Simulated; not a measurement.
# RuF6Ba, a composed functional: a self-consistent calculation at fixed positions

Program: an electronic-structure code (development build), plane waves with its own PAW datasets. The cell is a known structure type with other elements put in, then strained and with its atoms displaced. It was generated, and needn't be a real material.

## Input

Lengths are in Å, energies in eV and positions fractional. Keys for the starting density, mixing and convergence are left out.

```yaml
crystal:
  lattice:
    - [3.551784, 2.096179, 2.389845]
    - [-3.543846, 2.090343, 2.382886]
    - [-0.001086, -4.139869, 2.34534]
  atoms:
    - { symbol: Ru, position: [0.012283, 0.995033, 0.977395] }
    - { symbol: F, position: [0.2261, 0.341273, 0.920682] }
    - { symbol: F, position: [0.94022, 0.225666, 0.337133] }
    - { symbol: F, position: [0.331348, 0.920794, 0.238209] }
    - { symbol: F, position: [0.758016, 0.652761, 0.063397] }
    - { symbol: F, position: [0.051408, 0.769408, 0.67521] }
    - { symbol: F, position: [0.676586, 0.064583, 0.775699] }
    - { symbol: Ba, position: [0.515296, 0.509116, 0.510798] }
kpoints:
  mp_grid: { grid: [4, 4, 4], shift: [0.5, 0.5, 0.0] }
magnetization:
  spin_polarized: false
scf:
  occupations: { method: gaussian, width: 0.0489 }
  lower_state_search: "off"
hamiltonian:
  pseudopotentials: { kind: paw }
  xc: { exchange: r2scan, correlation: pbe }
basis:
  ecutwfc: 500
```

## Result

- Free energy: -16716.7140 eV per cell, -2089.5893 eV per atom (its zero depends on the PAW datasets)
- Energy extrapolated to zero smearing: -16716.6973 eV per cell
- Valence electrons: 68
- k-points at the start of the run: 32
- Spin: not polarised

Electrons near each atom are the smooth valence density's integral over a sphere (radii in Å: Ru 1.40, F 0.96, Ba 1.40). The spheres may overlap, only waves up to 11 Å⁻¹ are summed, and the values aren't ionic charges.

| Atom | Electrons |
|---|---|
| Ru 1 | 16.28 |
| F 2 | 6.78 |
| F 3 | 6.75 |
| F 4 | 6.77 |
| F 5 | 6.75 |
| F 6 | 6.88 |
| F 7 | 6.81 |
| Ba 8 | 7.35 |

Long-wave Fourier components of the smooth valence density, as its integral over the cell times exp(-iG·r), in electrons:

| h k l | d, Å | Re | Im |
|---|---|---|---|
| 1 0 0 | 4.681 | 13.6 | 0.21 |
| 0 1 0 | 4.670 | 12.4 | 1.10 |
| 0 0 1 | 4.659 | 13.1 | 2.79 |
| 1 0 -1 | 3.588 | 11.8 | -2.79 |
| 0 1 -1 | 3.583 | 10.4 | -0.56 |
| 1 -1 0 | 3.548 | 12.2 | -0.34 |
| 1 1 0 | 3.108 | 8.18 | -1.55 |
| 1 0 1 | 3.075 | 6.79 | 1.33 |
| 0 1 1 | 3.072 | 7.10 | 1.39 |
| 1 1 -1 | 2.869 | 15.6 | -0.35 |
| 1 -1 1 | 2.823 | 13.2 | 1.53 |
| 1 -1 -1 | 2.822 | 13.2 | -3.14 |
| 1 1 1 | 2.373 | -22.7 | 0.23 |
| 2 0 0 | 2.341 | 1.80 | -1.76 |

This state isn't known to be the ground state.
